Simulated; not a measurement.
# Al4O6, BLYP: a self-consistent calculation at fixed positions

Program: an electronic-structure code (development build), plane waves with its own PAW datasets. The cell is strained, with displaced atoms. It was generated, and needn't be a real material.

## Input

Lengths are in Å, energies in eV and positions fractional. Keys for the starting density, mixing and convergence are left out.

```yaml
crystal:
  lattice:
    - [4.697159, -0.002481, 0.002437]
    - [-2.350728, 4.090923, 0.002586]
    - [0.003652, -2.722451, 4.294975]
  atoms:
    - { symbol: Al, position: [0.361884, 0.724119, 0.050734] }
    - { symbol: Al, position: [0.214588, 0.360952, 0.465535] }
    - { symbol: Al, position: [0.651991, 0.278077, 0.924728] }
    - { symbol: Al, position: [0.861637, 0.715448, 0.575418] }
    - { symbol: O, position: [0.526342, 0.43229, 0.702775] }
    - { symbol: O, position: [0.225154, 0.796487, 0.774167] }
    - { symbol: O, position: [0.983954, 0.235087, 0.790757] }
    - { symbol: O, position: [0.444293, 0.496755, 0.243819] }
    - { symbol: O, position: [0.791667, 0.169367, 0.248763] }
    - { symbol: O, position: [0.086174, 0.868013, 0.268428] }
kpoints:
  mp_grid: { grid: [5, 5, 4], shift: [0.0, 0.5, 0.5] }
magnetization:
  spin_polarized: false
scf:
  occupations: { method: fermi_dirac, width: 0.0169 }
  lower_state_search: "off"
hamiltonian:
  pseudopotentials: { kind: paw }
  xc: blyp
basis:
  ecutwfc: 420
```

## Result

- Free energy: -5591.5622 eV per cell, -559.1562 eV per atom (its zero depends on the PAW datasets)
- Energy extrapolated to zero smearing: -5591.5622 eV per cell
- Valence electrons: 48
- k-points at the start of the run: 50
- Spin: not polarised

Electrons near each atom are the smooth valence density's integral over a sphere (radii in Å: Al 1.40, O 0.95). The spheres may overlap, only waves up to 11 Å⁻¹ are summed, and the values aren't ionic charges.

| Atom | Electrons |
|---|---|
| Al 1 | 4.40 |
| Al 2 | 5.46 |
| Al 3 | 3.69 |
| Al 4 | 3.73 |
| O 5 | 6.03 |
| O 6 | 6.03 |
| O 7 | 5.98 |
| O 8 | 5.96 |
| O 9 | 5.90 |
| O 10 | 5.91 |

Long-wave Fourier components of the smooth valence density, as its integral over the cell times exp(-iG·r), in electrons:

| h k l | d, Å | Re | Im |
|---|---|---|---|
| 0 0 1 | 4.298 | 0.18 | -0.15 |
| 0 1 -1 | 3.896 | 0.18 | 3.00 |
| 1 -1 0 | 3.886 | 1.70 | 0.34 |
| 1 0 0 | 3.885 | 1.50 | -3.36 |
| 0 1 0 | 3.456 | -2.68 | -2.90 |
| 1 -1 1 | 3.445 | -2.64 | -0.17 |
| 1 0 -1 | 3.439 | -2.44 | -0.51 |
| 1 0 1 | 2.529 | 4.63 | -0.37 |
| 0 1 -2 | 2.529 | 1.30 | -1.57 |
| 1 -1 -1 | 2.528 | -2.30 | 4.13 |
| 1 -2 1 | 2.359 | -11.8 | 1.22 |
| 1 1 -1 | 2.357 | -6.84 | 1.34 |
| 2 -1 0 | 2.349 | -12.5 | 1.56 |
| 0 1 1 | 2.183 | 1.68 | -2.58 |

This state isn't known to be the ground state.
